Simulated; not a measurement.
# GdCu3B, PBE0: a self-consistent calculation at fixed positions

Program: an electronic-structure code (development build), plane waves with its own PAW datasets. The cell is a known structure type with other elements put in, at an estimated volume. It was generated, and needn't be a real material.

## Input

Lengths are in Å, energies in eV and positions fractional. Keys for the starting density, mixing and convergence are left out.

```yaml
crystal:
  lattice:
    - [4.112287, 0.0, 0.0]
    - [0.0, 4.112287, 0.0]
    - [0.0, 0.0, 4.112287]
  atoms:
    - { symbol: Gd, position: [0.0, 0.0, 0.0], spin: 7.0 }
    - { symbol: Cu, position: [0.0, 0.5, 0.5], spin: -1.0 }
    - { symbol: Cu, position: [0.5, 0.0, 0.5], spin: 1.0 }
    - { symbol: Cu, position: [0.5, 0.5, 0.0], spin: -1.0 }
    - { symbol: B, position: [0.5, 0.5, 0.5] }
kpoints:
  mp_grid: { grid: [5, 5, 5], shift: [0, 0, 0] }
magnetization:
  spin_polarized: true
scf:
  occupations: { method: fermi_dirac, width: 0.0309 }
hamiltonian:
  pseudopotentials: { kind: paw }
  xc: pbe0
basis:
  ecutwfc: 420
```

## Result

- Free energy: -29362.3214 eV per cell, -5872.4643 eV per atom (its zero depends on the PAW datasets)
- Energy extrapolated to zero smearing: -29362.3209 eV per cell
- Valence electrons: 78
- k-points at the start of the run: 18
- Spin: collinear
- Total spin moment of the cell: about 7.6 μB

Electrons near each atom are the smooth valence density's integral over a sphere (radii in Å: Gd 1.40, Cu 1.40, B 1.15). The spheres may overlap, only waves up to 11 Å⁻¹ are summed, and the values aren't ionic charges. The spin moments are the program's own, from other spheres that don't overlap.

| Atom | Electrons | Spin moment, μB |
|---|---|---|
| Gd 1 | 15.69 | 7.19 |
| Cu 2 | 18.87 | 0.00 |
| Cu 3 | 18.87 | 0.00 |
| Cu 4 | 18.87 | 0.00 |
| B 5 | 3.09 | -0.06 |

Long-wave Fourier components of the smooth valence density, as its integral over the cell times exp(-iG·r), in electrons:

| h k l | d, Å | Re | Im |
|---|---|---|---|
| 0 0 1 | 4.112 | -5.45 | 0.00 |
| 0 1 0 | 4.112 | -5.45 | 0.00 |
| 1 0 0 | 4.112 | -5.45 | 0.00 |
| 0 1 1 | 2.908 | -3.03 | 0.00 |
| 0 1 -1 | 2.908 | -3.03 | 0.00 |
| 1 0 1 | 2.908 | -3.03 | 0.00 |
| 1 0 -1 | 2.908 | -3.03 | 0.00 |
| 1 1 0 | 2.908 | -3.03 | 0.00 |
| 1 -1 0 | 2.908 | -3.03 | 0.00 |
| 1 1 1 | 2.374 | 45.9 | 0.00 |
| 1 1 -1 | 2.374 | 45.9 | 0.00 |
| 1 -1 1 | 2.374 | 45.9 | 0.00 |
| 1 -1 -1 | 2.374 | 45.9 | 0.00 |
| 0 0 2 | 2.056 | 42.1 | 0.00 |

This state isn't known to be the ground state.
